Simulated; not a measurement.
# Rh6P4Mg, a composed functional: a self-consistent calculation at fixed positions

Program: an electronic-structure code (development build), plane waves with its own PAW datasets. The cell is strained, with displaced atoms. It was generated, and needn't be a real material.

## Input

Lengths are in Å, energies in eV and positions fractional. Keys for the starting density, mixing and convergence are left out.

```yaml
crystal:
  lattice:
    - [3.5479, 5.973232, 0.063963]
    - [-3.406044, 5.891332, 0.05144]
    - [0.00627, 0.033356, 3.478335]
  atoms:
    - { symbol: Rh, position: [0.192549, 0.614328, 0.486308] }
    - { symbol: Rh, position: [0.612505, 0.187071, 0.500541] }
    - { symbol: Rh, position: [0.201613, 0.185757, 0.486007] }
    - { symbol: Rh, position: [0.520764, 0.938395, 0.978795] }
    - { symbol: Rh, position: [0.925742, 0.546763, 0.010494] }
    - { symbol: Rh, position: [0.52072, 0.538871, 0.005349] }
    - { symbol: P, position: [0.339012, 0.318359, 0.005158] }
    - { symbol: Mg, position: [0.000435, 0.008262, 0.986673] }
    - { symbol: P, position: [0.826184, 0.376011, 0.490135] }
    - { symbol: P, position: [0.376151, 0.822734, 0.516363] }
    - { symbol: P, position: [0.806656, 0.8099, 0.486274] }
kpoints:
  mp_grid: { grid: [3, 3, 5], shift: [0.5, 0.5, 0.5] }
magnetization:
  spin_polarized: false
scf:
  occupations: { method: fermi_dirac, width: 0.0425 }
  lower_state_search: "off"
hamiltonian:
  pseudopotentials: { kind: paw }
  xc: { exchange: slater, correlation: lyp }
basis:
  ecutwfc: 420
```

## Result

- Free energy: -42098.3628 eV per cell, -3827.1239 eV per atom (its zero depends on the PAW datasets)
- Energy extrapolated to zero smearing: -42098.3498 eV per cell
- Valence electrons: 132
- k-points at the start of the run: 23
- Spin: not polarised

Electrons near each atom are the smooth valence density's integral over a sphere (radii in Å: Rh 1.40, P 1.39, Mg 1.40). The spheres may overlap, only waves up to 11 Å⁻¹ are summed, and the values aren't ionic charges.

| Atom | Electrons |
|---|---|
| Rh 1 | 16.69 |
| Rh 2 | 16.77 |
| Rh 3 | 16.98 |
| Rh 4 | 16.97 |
| Rh 5 | 16.80 |
| Rh 6 | 16.66 |
| P 7 | 5.63 |
| Mg 8 | 9.04 |
| P 9 | 5.17 |
| P 10 | 5.57 |
| P 11 | 5.36 |

Long-wave Fourier components of the smooth valence density, as its integral over the cell times exp(-iG·r), in electrons:

| h k l | d, Å | Re | Im |
|---|---|---|---|
| 1 0 0 | 6.061 | -10.7 | -6.92 |
| 0 1 0 | 5.937 | -6.92 | -3.72 |
| 1 1 0 | 5.930 | -10.5 | 4.67 |
| 0 0 1 | 3.478 | 2.90 | -1.20 |
| 1 -1 0 | 3.476 | -8.76 | -1.75 |
| 2 1 0 | 3.472 | -8.56 | -0.55 |
| 1 2 0 | 3.402 | -8.67 | -1.74 |
| 1 0 1 | 3.033 | -5.91 | 15.4 |
| 2 0 0 | 3.030 | 15.9 | -14.9 |
| 1 1 1 | 3.026 | -2.96 | -18.4 |
| 0 1 1 | 3.010 | -5.61 | 21.9 |
| 1 0 -1 | 3.000 | -3.25 | 19.3 |
| 0 1 -1 | 2.992 | -4.37 | 15.0 |
| 1 1 -1 | 2.975 | -4.00 | -18.5 |

This state isn't known to be the ground state.
